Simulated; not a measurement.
# InSmAg2, PBE: a self-consistent calculation at fixed positions

Program: an electronic-structure code (development build), plane waves with its own PAW datasets. The cell matches entry 1509651 of the Crystallography Open Database, at 1.032 times its volume per atom.

## Input

Lengths are in Å, energies in eV and positions fractional. Keys for the starting density, mixing and convergence are left out.

```yaml
crystal:
  lattice:
    - [0.0, 3.536833, 3.536833]
    - [3.536833, 0.0, 3.536833]
    - [3.536833, 3.536833, 0.0]
  atoms:
    - { symbol: In, position: [0.0, 0.0, 0.0] }
    - { symbol: Sm, position: [0.5, 0.5, 0.5] }
    - { symbol: Ag, position: [0.25, 0.25, 0.25] }
    - { symbol: Ag, position: [0.75, 0.75, 0.75] }
kpoints:
  mp_grid: { grid: [5, 5, 5], shift: [0.0, 0.0, 0.0] }
magnetization:
  spin_polarized: false
scf:
  occupations: { method: fermi_dirac }
  lower_state_search: "off"
hamiltonian:
  pseudopotentials: { kind: paw }
  xc: pbe
basis:
  ecutwfc: 420
```

## Result

- Free energy: -29020.2776 eV per cell, -7255.0694 eV per atom (its zero depends on the PAW datasets)
- Energy extrapolated to zero smearing: -29019.8637 eV per cell
- Valence electrons: 67
- k-points at the start of the run: 10
- Spin: not polarised

Electrons near each atom are the smooth valence density's integral over a sphere (radii in Å: In 1.40, Sm 1.40, Ag 1.40). The spheres may overlap, only waves up to 11 Å⁻¹ are summed, and the values aren't ionic charges.

| Atom | Electrons |
|---|---|
| In 1 | 11.44 |
| Sm 2 | 13.71 |
| Ag 3 | 18.09 |
| Ag 4 | 18.09 |

Long-wave Fourier components of the smooth valence density, as its integral over the cell times exp(-iG·r), in electrons:

| h k l | d, Å | Re | Im |
|---|---|---|---|
| 0 0 1 | 4.084 | -1.60 | 0.00 |
| 0 1 0 | 4.084 | -1.60 | 0.00 |
| 1 0 0 | 4.084 | -1.60 | 0.00 |
| 1 1 1 | 4.084 | -1.60 | 0.00 |
| 0 1 1 | 3.537 | -9.49 | 0.00 |
| 1 0 1 | 3.537 | -9.49 | 0.00 |
| 1 1 0 | 3.537 | -9.49 | 0.00 |
| 0 1 -1 | 2.501 | 35.0 | 0.00 |
| 1 0 -1 | 2.501 | 35.0 | 0.00 |
| 1 1 2 | 2.501 | 35.0 | 0.00 |
| 1 2 1 | 2.501 | 35.0 | 0.00 |
| 1 -1 0 | 2.501 | 35.0 | 0.00 |
| 2 1 1 | 2.501 | 35.0 | 0.00 |
| 1 2 2 | 2.133 | -0.54 | 0.00 |

This state isn't known to be the ground state.
